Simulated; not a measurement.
# W3Cl24, r2SCAN: a self-consistent calculation at fixed positions

Program: an electronic-structure code (development build), plane waves with its own PAW datasets. The cell is a crystal's, with a point defect. It was generated, and needn't be a real material.

## Input

Lengths are in Å, energies in eV and positions fractional. Keys for the starting density, mixing and convergence are left out.

```yaml
crystal:
  lattice:
    - [6.403779, 3.176502, -5.861841]
    - [-6.423021, 3.689603, -5.558539]
    - [-0.434737, 6.978275, 5.781107]
  atoms:
    - { symbol: W, position: [0.007819, 0.013455, 0.00012] }
    - { symbol: W, position: [0.995656, 0.506631, 0.502021] }
    - { symbol: W, position: [0.504248, 0.014957, 0.519679] }
    - { symbol: Cl, position: [0.069237, 0.423539, 0.720834] }
    - { symbol: Cl, position: [0.070184, 0.922782, 0.235849] }
    - { symbol: Cl, position: [0.553694, 0.42239, 0.228519] }
    - { symbol: Cl, position: [0.579058, 0.902972, 0.739081] }
    - { symbol: Cl, position: [0.306139, 0.084722, 0.567362] }
    - { symbol: Cl, position: [0.303141, 0.572183, 0.072529] }
    - { symbol: Cl, position: [0.80099, 0.062624, 0.073402] }
    - { symbol: Cl, position: [0.793173, 0.568252, 0.593762] }
    - { symbol: Cl, position: [0.418816, 0.268472, 0.94768] }
    - { symbol: Cl, position: [0.417393, 0.775891, 0.44719] }
    - { symbol: Cl, position: [0.931206, 0.271255, 0.424298] }
    - { symbol: Cl, position: [0.908924, 0.784149, 0.902954] }
    - { symbol: Cl, position: [0.455452, 0.071807, 0.286152] }
    - { symbol: Cl, position: [0.427176, 0.568943, 0.750419] }
    - { symbol: Cl, position: [0.950292, 0.081484, 0.754278] }
    - { symbol: Cl, position: [0.944299, 0.586874, 0.258307] }
    - { symbol: Cl, position: [0.206771, 0.426486, 0.421091] }
    - { symbol: Cl, position: [0.216118, 0.938702, 0.908107] }
    - { symbol: Cl, position: [0.74332, 0.431491, 0.919987] }
    - { symbol: Cl, position: [0.71842, 0.916213, 0.417124] }
    - { symbol: Cl, position: [0.086185, 0.241078, 0.057236] }
    - { symbol: Cl, position: [0.082792, 0.758736, 0.577962] }
    - { symbol: Cl, position: [0.560247, 0.231313, 0.574588] }
    - { symbol: Cl, position: [0.558995, 0.723348, 0.057128] }
kpoints:
  mp_grid: { grid: [2, 2, 2], shift: [0.5, 0.5, 0.5] }
magnetization:
  spin_polarized: false
scf:
  occupations: { method: fermi_dirac }
  lower_state_search: "off"
hamiltonian:
  pseudopotentials: { kind: paw }
  xc: r2scan
basis:
  ecutwfc: 500
```

## Result

- Free energy: -57208.4983 eV per cell, -2118.8333 eV per atom (its zero depends on the PAW datasets)
- Energy extrapolated to zero smearing: -57208.0038 eV per cell
- Valence electrons: 210
- k-points at the start of the run: 4
- Spin: not polarised

Electrons near each atom are the smooth valence density's integral over a sphere (radii in Å: W 1.40, Cl 1.28). The spheres may overlap, only waves up to 11 Å⁻¹ are summed, and the values aren't ionic charges.

| Atom | Electrons |
|---|---|
| W 1 | 12.57 |
| W 2 | 12.54 |
| W 3 | 13.06 |
| Cl 4 | 6.33 |
| Cl 5 | 6.22 |
| Cl 6 | 5.87 |
| Cl 7 | 6.23 |
| Cl 8 | 6.49 |
| Cl 9 | 5.85 |
| Cl 10 | 6.32 |
| Cl 11 | 6.25 |
| Cl 12 | 5.90 |
| Cl 13 | 6.17 |
| Cl 14 | 6.23 |
| Cl 15 | 6.18 |
| Cl 16 | 6.33 |
| Cl 17 | 5.87 |
| Cl 18 | 6.24 |
| Cl 19 | 6.20 |
| Cl 20 | 6.25 |
| Cl 21 | 6.23 |
| Cl 22 | 5.90 |
| Cl 23 | 6.17 |
| Cl 24 | 6.23 |
| Cl 25 | 6.12 |
| Cl 26 | 6.38 |
| Cl 27 | 5.86 |

Long-wave Fourier components of the smooth valence density, as its integral over the cell times exp(-iG·r), in electrons:

| h k l | d, Å | Re | Im |
|---|---|---|---|
| 0 1 0 | 9.248 | 13.2 | -1.08 |
| 1 0 0 | 9.101 | 12.9 | -2.10 |
| 0 0 1 | 8.930 | -14.0 | 4.85 |
| 1 0 -1 | 7.003 | 13.0 | 0.07 |
| 1 1 0 | 6.587 | -13.5 | -0.10 |
| 0 1 -1 | 6.546 | 11.8 | -2.03 |
| 1 -1 0 | 6.391 | -8.37 | 0.45 |
| 0 1 1 | 6.308 | 8.13 | 0.39 |
| 1 0 1 | 5.889 | 10.8 | 0.64 |
| 1 1 -1 | 5.729 | 44.7 | -2.52 |
| 1 -1 -1 | 5.448 | 48.6 | 3.13 |
| 1 -1 1 | 4.978 | 50.3 | 3.45 |
| 1 1 1 | 4.956 | 49.4 | -5.95 |
| 0 2 0 | 4.624 | 37.5 | -0.13 |

This state isn't known to be the ground state.
